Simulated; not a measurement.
# Rh3Ta, PBE0: a self-consistent calculation at fixed positions

Program: an electronic-structure code (development build), plane waves with its own PAW datasets. The cell matches entry 1537859 of the Crystallography Open Database, at 1.038 times its volume per atom.

## Input

Lengths are in Å, energies in eV and positions fractional. Keys for the starting density, mixing and convergence are left out.

```yaml
crystal:
  lattice:
    - [3.908233, 0.0, 0.0]
    - [0.0, 3.908233, 0.0]
    - [0.0, 0.0, 3.908233]
  atoms:
    - { symbol: Rh, position: [0.0, 0.5, 0.5], spin: 1.0 }
    - { symbol: Rh, position: [0.5, 0.0, 0.5], spin: -1.0 }
    - { symbol: Rh, position: [0.5, 0.5, 0.0], spin: 1.0 }
    - { symbol: Ta, position: [0.0, 0.0, 0.0] }
kpoints:
  mp_grid: { grid: [5, 5, 5], shift: [0, 0, 0] }
magnetization:
  spin_polarized: true
scf:
  occupations: { method: fermi_dirac }
hamiltonian:
  pseudopotentials: { kind: paw }
  xc: pbe0
basis:
  ecutwfc: 420
```

## Result

- Free energy: -29145.7401 eV per cell, -7286.4350 eV per atom (its zero depends on the PAW datasets)
- Energy extrapolated to zero smearing: -29145.7322 eV per cell
- Valence electrons: 64
- k-points at the start of the run: 18
- Spin: collinear
- Total spin moment of the cell: about 0.1 μB

Electrons near each atom are the smooth valence density's integral over a sphere (radii in Å: Rh 1.40, Ta 1.40). The spheres may overlap, only waves up to 11 Å⁻¹ are summed, and the values aren't ionic charges. The spin moments are the program's own, from other spheres that don't overlap.

| Atom | Electrons | Spin moment, μB |
|---|---|---|
| Rh 1 | 16.47 | 0.05 |
| Rh 2 | 16.48 | 0.07 |
| Rh 3 | 16.47 | 0.05 |
| Ta 4 | 11.08 | -0.02 |

Long-wave Fourier components of the smooth valence density, as its integral over the cell times exp(-iG·r), in electrons:

| h k l | d, Å | Re | Im |
|---|---|---|---|
| 0 0 1 | 3.908 | -4.48 | 0.00 |
| 0 1 0 | 3.908 | -4.49 | 0.00 |
| 1 0 0 | 3.908 | -4.48 | 0.00 |
| 0 1 1 | 2.764 | -4.15 | 0.00 |
| 0 1 -1 | 2.764 | -4.15 | 0.00 |
| 1 0 1 | 2.764 | -4.15 | 0.00 |
| 1 0 -1 | 2.764 | -4.15 | 0.00 |
| 1 1 0 | 2.764 | -4.15 | 0.00 |
| 1 -1 0 | 2.764 | -4.15 | 0.00 |
| 1 1 1 | 2.256 | 27.8 | 0.00 |
| 1 1 -1 | 2.256 | 27.8 | 0.00 |
| 1 -1 1 | 2.256 | 27.8 | 0.00 |
| 1 -1 -1 | 2.256 | 27.8 | 0.00 |
| 0 0 2 | 1.954 | 22.4 | 0.00 |

This state isn't known to be the ground state.
